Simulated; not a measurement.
# Fe4P4, a composed functional: a self-consistent calculation at fixed positions

Program: an electronic-structure code (development build), plane waves with its own PAW datasets. The cell is strained, with displaced atoms. It was generated, and needn't be a real material.

## Input

Lengths are in Å, energies in eV and positions fractional. Keys for the starting density, mixing and convergence are left out.

```yaml
crystal:
  lattice:
    - [5.430953, 0.11386, 0.182136]
    - [0.072595, 3.310479, -0.123731]
    - [0.203425, -0.216748, 5.502253]
  atoms:
    - { symbol: Fe, position: [0.987684, 0.241049, 0.199481] }
    - { symbol: Fe, position: [0.52913, 0.737581, 0.694755] }
    - { symbol: Fe, position: [0.513437, 0.25995, 0.277273] }
    - { symbol: Fe, position: [0.994228, 0.787967, 0.803981] }
    - { symbol: P, position: [0.199768, 0.20643, 0.57083] }
    - { symbol: P, position: [0.308949, 0.740642, 0.085098] }
    - { symbol: P, position: [0.678078, 0.273959, 0.914714] }
    - { symbol: P, position: [0.805562, 0.796093, 0.409491] }
kpoints:
  mp_grid: { grid: [2, 3, 2], shift: [0, 0, 0] }
magnetization:
  spin_polarized: false
scf:
  occupations: { method: fermi_dirac }
hamiltonian:
  pseudopotentials: { kind: paw }
  xc:
    exchange: hjs_pbesol
    correlation: pbesol
    exx: { coeff: 0.274, omega: 0.192 }
basis:
  ecutwfc: 420
```

## Result

The hybrid ran on the mesh above. Its free energy and density were then corrected to a 4×5×4 mesh, by adding the change that a PBEsol run showed between the two meshes.

- Free energy: -20810.0347 eV per cell, -2601.2543 eV per atom (its zero depends on the PAW datasets)
- Valence electrons: 84
- k-points at the start of the run: 8
- Spin: not polarised

Electrons near each atom are the smooth valence density's integral over a sphere (radii in Å: Fe 1.40, P 1.39). The spheres may overlap, only waves up to 11 Å⁻¹ are summed, and the values aren't ionic charges.

| Atom | Electrons |
|---|---|
| Fe 1 | 16.40 |
| Fe 2 | 16.46 |
| Fe 3 | 16.53 |
| Fe 4 | 16.19 |
| P 5 | 4.78 |
| P 6 | 4.88 |
| P 7 | 5.20 |
| P 8 | 5.15 |

Long-wave Fourier components of the smooth valence density, as its integral over the cell times exp(-iG·r), in electrons:

| h k l | d, Å | Re | Im |
|---|---|---|---|
| 0 0 1 | 5.480 | 1.82 | -1.14 |
| 1 0 0 | 5.416 | -0.31 | 5.33 |
| 1 0 1 | 4.001 | 10.8 | 0.01 |
| 1 0 -1 | 3.719 | 12.1 | -0.85 |
| 0 1 0 | 3.300 | 2.60 | -0.36 |
| 0 1 -1 | 2.931 | 40.2 | -3.36 |
| 1 1 0 | 2.879 | 4.63 | -0.15 |
| 1 -1 0 | 2.761 | 5.65 | -0.19 |
| 0 0 2 | 2.740 | -33.1 | -2.75 |
| 0 1 1 | 2.733 | -37.9 | -0.05 |
| 2 0 0 | 2.708 | 38.2 | -3.36 |
| 1 1 -1 | 2.581 | 4.00 | 3.77 |
| 1 -1 1 | 2.575 | -3.50 | 3.71 |
| 1 0 2 | 2.520 | -1.11 | -0.01 |

This state isn't known to be the ground state.
